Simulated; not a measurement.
# TiSbNi, a composed functional: a self-consistent calculation at fixed positions

Program: an electronic-structure code (development build), plane waves with its own PAW datasets. The cell is strained, with displaced atoms. It was generated, and needn't be a real material.

## Input

Lengths are in Å, energies in eV and positions fractional. Keys for the starting density, mixing and convergence are left out.

```yaml
crystal:
  lattice:
    - [0.036983, 2.931282, 2.996929]
    - [2.890458, 0.020753, 3.013159]
    - [2.850233, 2.907286, 0.060979]
  atoms:
    - { symbol: Ti, position: [0.224366, 0.249617, 0.270028] }
    - { symbol: Sb, position: [0.484442, 0.511866, 0.516025] }
    - { symbol: Ni, position: [0.03914, 0.018164, 0.969048] }
kpoints:
  mp_grid: { grid: [3, 3, 3], shift: [0, 0, 0] }
magnetization:
  spin_polarized: false
scf:
  occupations: { method: methfessel_paxton, width: 0.0221 }
hamiltonian:
  pseudopotentials: { kind: paw }
  xc: { exchange: pbe, correlation: pbe, exx: { coeff: 0.256 } }
basis:
  ecutwfc: 420
```

## Result

The hybrid ran on the mesh above. Its free energy and density were then corrected to a 5×5×5 mesh, by adding the change that a PBE run showed between the two meshes.

- Free energy: -14824.4971 eV per cell, -4941.4990 eV per atom (its zero depends on the PAW datasets)
- Valence electrons: 45
- k-points at the start of the run: 14
- Spin: not polarised

Electrons near each atom are the smooth valence density's integral over a sphere (radii in Å: Ti 1.40, Sb 1.40, Ni 1.38). The spheres may overlap, only waves up to 11 Å⁻¹ are summed, and the values aren't ionic charges.

| Atom | Electrons |
|---|---|
| Ti 1 | 11.45 |
| Sb 2 | 13.58 |
| Ni 3 | 17.88 |

Long-wave Fourier components of the smooth valence density, as its integral over the cell times exp(-iG·r), in electrons:

| h k l | d, Å | Re | Im |
|---|---|---|---|
| 1 1 1 | 3.406 | 4.17 | 6.34 |
| 0 1 0 | 3.375 | 4.62 | -8.84 |
| 1 0 0 | 3.349 | 5.57 | -12.2 |
| 0 0 1 | 3.313 | 3.49 | -3.99 |
| 1 1 0 | 2.974 | 14.5 | -5.82 |
| 1 0 1 | 2.909 | 15.0 | -0.98 |
| 0 1 1 | 2.851 | 14.8 | 0.46 |
| 2 1 1 | 2.095 | 21.2 | -3.25 |
| 1 2 1 | 2.086 | 21.6 | -3.74 |
| 0 1 -1 | 2.064 | 21.3 | -2.50 |
| 1 -1 0 | 2.038 | 21.4 | 0.40 |
| 1 1 2 | 2.035 | 21.4 | -1.17 |
| 1 0 -1 | 2.031 | 20.2 | -2.00 |
| 2 2 1 | 1.803 | 4.05 | -8.54 |

This state isn't known to be the ground state.
